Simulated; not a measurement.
# HoBaCo2O5, PBE: a self-consistent calculation at fixed positions

Program: an electronic-structure code (development build), plane waves with its own PAW datasets. The cell is a known structure type with other elements put in, then strained and with its atoms displaced. It was generated, and needn't be a real material.

## Input

Lengths are in Å, energies in eV and positions fractional. Keys for the starting density, mixing and convergence are left out.

```yaml
crystal:
  lattice:
    - [3.83131, 0.110285, -0.079228]
    - [0.110156, 3.947042, -0.094482]
    - [-0.152628, -0.182226, 7.248455]
  atoms:
    - { symbol: Ho, position: [0.002558, 0.996314, 0.498474] }
    - { symbol: Ba, position: [0.000732, 0.999122, 0.99427] }
    - { symbol: Co, position: [0.4986, 0.493772, 0.267231] }
    - { symbol: Co, position: [0.502635, 0.49557, 0.735964] }
    - { symbol: O, position: [0.493049, 0.498756, 0.007599] }
    - { symbol: O, position: [0.491091, 0.006482, 0.316156] }
    - { symbol: O, position: [0.499118, 0.004353, 0.681635] }
    - { symbol: O, position: [0.996361, 0.49854, 0.311865] }
    - { symbol: O, position: [0.995597, 0.496782, 0.687536] }
kpoints:
  mp_grid: { grid: [5, 5, 3], shift: [0.5, 0.0, 0.5] }
magnetization:
  spin_polarized: false
scf:
  occupations: { method: gaussian, width: 0.2932 }
  lower_state_search: "off"
hamiltonian:
  pseudopotentials: { kind: paw }
  xc: pbe
basis:
  ecutwfc: 420
```

## Result

- Free energy: -30360.4947 eV per cell, -3373.3883 eV per atom (its zero depends on the PAW datasets)
- Energy extrapolated to zero smearing: -30359.9814 eV per cell
- Valence electrons: 95
- k-points at the start of the run: 38
- Spin: not polarised

Electrons near each atom are the smooth valence density's integral over a sphere (radii in Å: Ho 1.40, Ba 1.40, Co 1.39, O 0.95). The spheres may overlap, only waves up to 11 Å⁻¹ are summed, and the values aren't ionic charges.

| Atom | Electrons |
|---|---|
| Ho 1 | 19.10 |
| Ba 2 | 7.42 |
| Co 3 | 17.27 |
| Co 4 | 17.14 |
| O 5 | 5.66 |
| O 6 | 5.66 |
| O 7 | 5.66 |
| O 8 | 5.67 |
| O 9 | 5.67 |

Long-wave Fourier components of the smooth valence density, as its integral over the cell times exp(-iG·r), in electrons:

| h k l | d, Å | Re | Im |
|---|---|---|---|
| 0 0 1 | 7.238 | -17.5 | -0.17 |
| 0 1 0 | 3.939 | -12.0 | -1.08 |
| 1 0 0 | 3.824 | -12.1 | -0.44 |
| 0 0 2 | 3.619 | -15.4 | 0.57 |
| 0 1 -1 | 3.530 | -12.9 | -0.28 |
| 1 0 -1 | 3.438 | -11.8 | -0.20 |
| 0 1 1 | 3.393 | -13.1 | 0.10 |
| 1 0 1 | 3.327 | -12.9 | 0.24 |
| 1 1 0 | 2.823 | 27.3 | 0.72 |
| 0 1 -2 | 2.730 | 34.9 | 1.01 |
| 1 1 -1 | 2.688 | -1.69 | 0.31 |
| 1 0 -2 | 2.682 | 33.6 | -0.90 |
| 1 -1 0 | 2.671 | 26.2 | -1.88 |
| 0 1 2 | 2.604 | 33.7 | 1.59 |

This state isn't known to be the ground state.
